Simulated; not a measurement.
# Li2F2, PBE: a self-consistent calculation at fixed positions

Program: an electronic-structure code (development build), plane waves with its own PAW datasets. The cell is strained, with displaced atoms. It was generated, and needn't be a real material.

## Input

Lengths are in Å, energies in eV and positions fractional. Keys for the starting density, mixing and convergence are left out.

```yaml
crystal:
  lattice:
    - [-1.988693, -0.033524, 1.937017]
    - [1.990682, 0.041, 1.939005]
    - [0.074524, 4.021315, 0.007477]
  atoms:
    - { symbol: Li, position: [0.92336, 0.975892, 0.957773] }
    - { symbol: Li, position: [0.416193, 0.535796, 0.471419] }
    - { symbol: F, position: [0.95003, 0.952666, 0.489725] }
    - { symbol: F, position: [0.495009, 0.354935, 0.062444] }
kpoints:
  mp_grid: { grid: [6, 6, 5], shift: [0.5, 0.0, 0.5] }
magnetization:
  spin_polarized: false
scf:
  occupations: { method: fermi_dirac }
  lower_state_search: "off"
hamiltonian:
  pseudopotentials: { kind: paw }
  xc: pbe
basis:
  ecutwfc: 420
```

## Result

- Free energy: -2031.6319 eV per cell, -507.9080 eV per atom (its zero depends on the PAW datasets)
- Energy extrapolated to zero smearing: -2031.6319 eV per cell
- Valence electrons: 20
- k-points at the start of the run: 90
- Spin: not polarised

Electrons near each atom are the smooth valence density's integral over a sphere (radii in Å: Li 1.40, F 0.96). The spheres may overlap, only waves up to 11 Å⁻¹ are summed, and the values aren't ionic charges.

| Atom | Electrons |
|---|---|
| Li 1 | 4.44 |
| Li 2 | 4.58 |
| F 3 | 6.79 |
| F 4 | 6.80 |

Long-wave Fourier components of the smooth valence density, as its integral over the cell times exp(-iG·r), in electrons:

| h k l | d, Å | Re | Im |
|---|---|---|---|
| 0 0 1 | 4.019 | -0.50 | -2.62 |
| 0 1 0 | 2.777 | 1.85 | -1.97 |
| 1 0 0 | 2.775 | -0.22 | 1.41 |
| 0 1 1 | 2.316 | -5.24 | -3.38 |
| 1 0 -1 | 2.309 | -5.59 | -2.15 |
| 1 0 1 | 2.259 | -6.08 | 2.11 |
| 0 1 -1 | 2.255 | -2.51 | -6.32 |
| 0 0 2 | 2.010 | 9.62 | -1.04 |
| 1 -1 0 | 1.989 | 9.06 | -1.51 |
| 1 1 0 | 1.938 | 8.06 | 6.68 |
| 1 -1 -1 | 1.809 | -0.20 | -2.17 |
| 1 -1 1 | 1.757 | -2.08 | -3.86 |
| 1 1 1 | 1.748 | -0.12 | 0.10 |
| 1 1 -1 | 1.743 | -2.17 | 1.85 |

This state isn't known to be the ground state.
